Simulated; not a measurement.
# Co4Yb2, PBE: a self-consistent calculation at fixed positions

Program: an electronic-structure code (development build), plane waves with its own PAW datasets. The cell is a known structure type with other elements put in, then strained and with its atoms displaced. It was generated, and needn't be a real material.

## Input

Lengths are in Å, energies in eV and positions fractional. Keys for the starting density, mixing and convergence are left out.

```yaml
crystal:
  lattice:
    - [-0.069552, 3.598438, 3.552654]
    - [3.548913, -0.014637, 3.497738]
    - [3.529583, 3.524192, 0.004693]
  atoms:
    - { symbol: Co, position: [0.626625, 0.610844, 0.609056] }
    - { symbol: Co, position: [0.144577, 0.625343, 0.591635] }
    - { symbol: Co, position: [0.584717, 0.682975, 0.080832] }
    - { symbol: Co, position: [0.619877, 0.160909, 0.613207] }
    - { symbol: Yb, position: [0.023845, 0.013389, 0.016385] }
    - { symbol: Yb, position: [0.257183, 0.283192, 0.218141] }
kpoints:
  mp_grid: { grid: [4, 5, 5], shift: [0.0, 0.0, 0.5] }
magnetization:
  spin_polarized: false
scf:
  occupations: { method: fermi_dirac }
  lower_state_search: "off"
hamiltonian:
  pseudopotentials: { kind: paw }
  xc: pbe
basis:
  ecutwfc: 420
```

## Result

- Free energy: -48094.3291 eV per cell, -8015.7215 eV per atom (its zero depends on the PAW datasets)
- Energy extrapolated to zero smearing: -48094.0584 eV per cell
- Valence electrons: 116
- k-points at the start of the run: 51
- Spin: not polarised

Electrons near each atom are the smooth valence density's integral over a sphere (radii in Å: Co 1.39, Yb 1.40). The spheres may overlap, only waves up to 11 Å⁻¹ are summed, and the values aren't ionic charges.

| Atom | Electrons |
|---|---|
| Co 1 | 16.85 |
| Co 2 | 16.84 |
| Co 3 | 16.88 |
| Co 4 | 16.88 |
| Yb 5 | 22.33 |
| Yb 6 | 22.25 |

Long-wave Fourier components of the smooth valence density, as the integral over the cell of the density times exp(-iG·r), in electrons:

| h k l | d, Å | Re | Im |
|---|---|---|---|
| 1 0 0 | 4.181 | -6.00 | -6.07 |
| 0 1 0 | 4.096 | -4.27 | -0.03 |
| 1 1 1 | 4.074 | -1.58 | -6.96 |
| 0 0 1 | 4.067 | 1.36 | -1.44 |
| 0 1 1 | 3.573 | 8.35 | -2.88 |
| 1 0 1 | 3.567 | -5.81 | -9.10 |
| 1 1 0 | 3.522 | 3.97 | 0.11 |
| 1 -1 0 | 2.556 | 27.5 | 5.40 |
| 2 1 1 | 2.527 | 26.5 | -6.10 |
| 1 0 -1 | 2.526 | 29.2 | -1.93 |
| 1 1 2 | 2.494 | 28.4 | -9.28 |
| 1 2 1 | 2.491 | 27.9 | -10.1 |
| 0 1 -1 | 2.486 | 30.1 | 2.15 |
| 1 -1 -1 | 2.178 | 24.3 | 29.9 |

This state isn't known to be the ground state. Spin polarisation was switched off, and a magnetic state may lie much lower.
